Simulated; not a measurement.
# V2Rh4Sn, PBE: a self-consistent calculation at fixed positions

Program: an electronic-structure code (development build), plane waves with its own PAW datasets. The cell is a crystal's, with a point defect. It was generated, and needn't be a real material.

## Input

Lengths are in Å, energies in eV and positions fractional. Keys for the starting density, mixing and convergence are left out.

```yaml
crystal:
  lattice:
    - [-3.11144, 6.224304, 3.112314]
    - [3.113003, 0.0006, 3.112678]
    - [3.112459, 3.112089, 0.001144]
  atoms:
    - { symbol: V, position: [0.249171, 0.71789, 0.515689] }
    - { symbol: V, position: [0.740858, 0.256423, 0.514772] }
    - { symbol: Rh, position: [0.121198, 0.372034, 0.278245] }
    - { symbol: Rh, position: [0.626769, 0.864734, 0.27711] }
    - { symbol: Rh, position: [0.365859, 0.109676, 0.768612] }
    - { symbol: Rh, position: [0.864801, 0.621813, 0.757926] }
    - { symbol: Sn, position: [0.479908, 0.476234, 0.010562] }
kpoints:
  mp_grid: { grid: [3, 5, 5], shift: [0.0, 0.0, 0.5] }
magnetization:
  spin_polarized: false
scf:
  occupations: { method: fermi_dirac }
  lower_state_search: "off"
hamiltonian:
  pseudopotentials: { kind: paw }
  xc: pbe
basis:
  ecutwfc: 420
```

## Result

- Free energy: -37460.8224 eV per cell, -5351.5461 eV per atom (its zero depends on the PAW datasets)
- Energy extrapolated to zero smearing: -37460.6603 eV per cell
- Valence electrons: 108
- k-points at the start of the run: 38
- Spin: not polarised

Electrons near each atom are the smooth valence density's integral over a sphere (radii in Å: V 1.40, Rh 1.40, Sn 1.40). The spheres may overlap, only waves up to 11 Å⁻¹ are summed, and the values aren't ionic charges.

| Atom | Electrons |
|---|---|
| V 1 | 12.12 |
| V 2 | 12.09 |
| Rh 3 | 16.12 |
| Rh 4 | 16.30 |
| Rh 5 | 16.37 |
| Rh 6 | 16.05 |
| Sn 7 | 12.61 |

Long-wave Fourier components of the smooth valence density, as its integral over the cell times exp(-iG·r), in electrons:

| h k l | d, Å | Re | Im |
|---|---|---|---|
| 1 0 0 | 7.187 | -12.6 | -1.13 |
| 0 1 1 | 3.754 | -6.77 | -0.36 |
| 0 1 0 | 3.753 | -11.5 | -0.51 |
| 1 0 1 | 3.753 | -9.41 | -1.56 |
| 1 1 1 | 3.595 | -5.35 | 1.45 |
| 1 -1 0 | 3.594 | -8.03 | 0.68 |
| 2 0 0 | 3.593 | -12.1 | 1.02 |
| 0 0 1 | 3.593 | -11.3 | 1.42 |
| 1 -1 -1 | 3.112 | -18.6 | -3.82 |
| 1 1 0 | 3.112 | -18.9 | 0.53 |
| 2 0 1 | 3.112 | -18.5 | 3.72 |
| 2 1 1 | 2.856 | -8.38 | -2.44 |
| 2 -1 0 | 2.856 | -5.09 | 0.71 |
| 1 0 -1 | 2.855 | -7.86 | -1.68 |

This state isn't known to be the ground state.
